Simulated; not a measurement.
# LuRu2Si2, r2SCAN: a self-consistent calculation at fixed positions

Program: an electronic-structure code (development build), plane waves with its own PAW datasets. The cell is strained, with displaced atoms. It was generated, and needn't be a real material.

## Input

Lengths are in Å, energies in eV and positions fractional. Keys for the starting density, mixing and convergence are left out.

```yaml
crystal:
  lattice:
    - [0.010883, 4.16924, -0.003312]
    - [4.225003, 0.010883, -0.007078]
    - [2.126005, 2.093834, -4.675454]
  atoms:
    - { symbol: Lu, position: [0.001949, 0.998694, 0.990858] }
    - { symbol: Ru, position: [0.733898, 0.23715, 0.513482] }
    - { symbol: Ru, position: [0.232243, 0.740006, 0.513665] }
    - { symbol: Si, position: [0.259645, 0.28541, 0.427597] }
    - { symbol: Si, position: [0.735103, 0.716359, 0.554703] }
kpoints:
  mp_grid: { grid: [5, 5, 4], shift: [0.0, 0.5, 0.5] }
magnetization:
  spin_polarized: false
scf:
  occupations: { method: fermi_dirac }
  lower_state_search: "off"
hamiltonian:
  pseudopotentials: { kind: paw }
  xc: r2scan
basis:
  ecutwfc: 500
```

## Result

- Free energy: -27800.6375 eV per cell, -5560.1275 eV per atom (its zero depends on the PAW datasets)
- Energy extrapolated to zero smearing: -27800.5673 eV per cell
- Valence electrons: 65
- k-points at the start of the run: 50
- Spin: not polarised

Electrons near each atom are the smooth valence density's integral over a sphere (radii in Å: Lu 1.40, Ru 1.40, Si 1.40). The spheres may overlap, only waves up to 11 Å⁻¹ are summed, and the values aren't ionic charges.

| Atom | Electrons |
|---|---|
| Lu 1 | 22.89 |
| Ru 2 | 16.23 |
| Ru 3 | 16.24 |
| Si 4 | 5.12 |
| Si 5 | 5.41 |

Long-wave Fourier components of the smooth valence density, as its integral over the cell times exp(-iG·r), in electrons:

| h k l | d, Å | Re | Im |
|---|---|---|---|
| 0 0 1 | 4.670 | -9.27 | 3.16 |
| 0 1 1 | 3.854 | 18.5 | 1.24 |
| 0 1 0 | 3.845 | 18.8 | 0.18 |
| 1 0 1 | 3.809 | 18.0 | 0.79 |
| 1 0 0 | 3.805 | 19.2 | -0.22 |
| 1 1 1 | 2.975 | -0.19 | -0.77 |
| 1 -1 0 | 2.960 | -0.25 | -0.99 |
| 1 1 2 | 2.513 | 30.3 | 1.73 |
| 0 1 2 | 2.510 | 15.8 | 1.90 |
| 1 1 0 | 2.505 | 30.0 | 2.76 |
| 0 1 -1 | 2.502 | 15.6 | -0.80 |
| 1 -1 -1 | 2.502 | 30.1 | 0.75 |
| 1 -1 1 | 2.499 | 30.3 | -0.29 |
| 1 0 2 | 2.497 | 15.8 | 1.62 |

This state isn't known to be the ground state.
